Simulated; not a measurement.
# Cu2Ag2S2, PBE +U with spin-orbit coupling: a self-consistent calculation at fixed positions

Program: an electronic-structure code (development build), plane waves with its own PAW datasets. The cell is strained, with displaced atoms. It was generated, and needn't be a real material.

## Input

Lengths are in Å, energies in eV and positions fractional. Keys for the starting density, mixing and convergence are left out.

```yaml
crystal:
  lattice:
    - [2.168642, 3.501866, -0.091354]
    - [1.900796, -3.337564, -0.030844]
    - [0.239851, 0.072855, -7.743472]
  atoms:
    - { symbol: Cu, position: [0.364908, 0.549096, 0.75996], spin: 1, spin_axis: [0.03096, 0.0094, -0.99948] }
    - { symbol: Cu, position: [0.573132, 0.408893, 0.251822], spin: 1, spin_axis: [0.03096, 0.0094, -0.99948] }
    - { symbol: Ag, position: [0.021605, 0.998311, 0.538561] }
    - { symbol: Ag, position: [0.019831, 0.074646, 0.001915] }
    - { symbol: S, position: [0.717683, 0.217194, 0.771137] }
    - { symbol: S, position: [0.216826, 0.771531, 0.245593] }
kpoints:
  mp_grid: { grid: [5, 5, 3], shift: [0.5, 0.5, 0.0] }
magnetization:
  noncollinear: true
  spin_orbit: true
scf:
  occupations: { method: gaussian, width: 0.0209 }
hamiltonian:
  pseudopotentials: { kind: paw_fr }
  xc: pbe
  hubbard:
    projectors: all-electron-ortho-atomic
    sites: [{ species: Cu, l: d, u_eff: 3.87 }]
basis:
  ecutwfc: 420
```

## Result

- Free energy: -30240.4792 eV per cell, -5040.0799 eV per atom (its zero depends on the PAW datasets)
- Energy extrapolated to zero smearing: -30240.4792 eV per cell
- Valence electrons: 88
- k-points at the start of the run: 75
- Spin: spinor wavefunctions, with every site's spin moment under 0.01 μB

Electrons near each atom are the smooth valence density's integral over a sphere (radii in Å: Cu 1.40, Ag 1.40, S 1.32). The spheres may overlap, only waves up to 11 Å⁻¹ are summed, and the values aren't ionic charges.

| Atom | Electrons |
|---|---|
| Cu 1 | 18.78 |
| Cu 2 | 18.66 |
| Ag 3 | 17.96 |
| Ag 4 | 18.07 |
| S 5 | 5.45 |
| S 6 | 5.41 |

Eigenvalues of the Hubbard occupation matrices (spin and orbital together):

- Cu 1 3d: 0.98 0.98 0.98 0.98 0.98 0.98 0.99 0.99 0.99 0.99
- Cu 2 3d: 0.97 0.97 0.98 0.98 0.99 0.99 0.99 0.99 0.99 0.99

Long-wave Fourier components of the smooth valence density, as the integral over the cell of the density times exp(-iG·r), in electrons:

| h k l | d, Å | Re | Im |
|---|---|---|---|
| 0 0 1 | 7.732 | 2.29 | 3.94 |
| 0 0 2 | 3.866 | -11.5 | -4.04 |
| 1 0 0 | 3.612 | 3.69 | -8.50 |
| 1 -1 0 | 3.411 | 34.4 | 2.47 |
| 0 1 0 | 3.371 | -0.59 | -9.65 |
| 1 0 1 | 3.352 | 12.5 | 5.05 |
| 1 0 -1 | 3.199 | -12.8 | -5.76 |
| 0 1 1 | 3.139 | -8.88 | -4.40 |
| 1 -1 1 | 3.138 | -27.2 | 8.37 |
| 1 -1 -1 | 3.104 | 26.3 | 6.00 |
| 0 1 -1 | 3.043 | 5.63 | -7.27 |
| 1 0 2 | 2.724 | 43.2 | -5.85 |
| 0 1 2 | 2.596 | 43.8 | -9.07 |
| 0 0 3 | 2.577 | -0.13 | 7.44 |

This state isn't known to be the ground state.
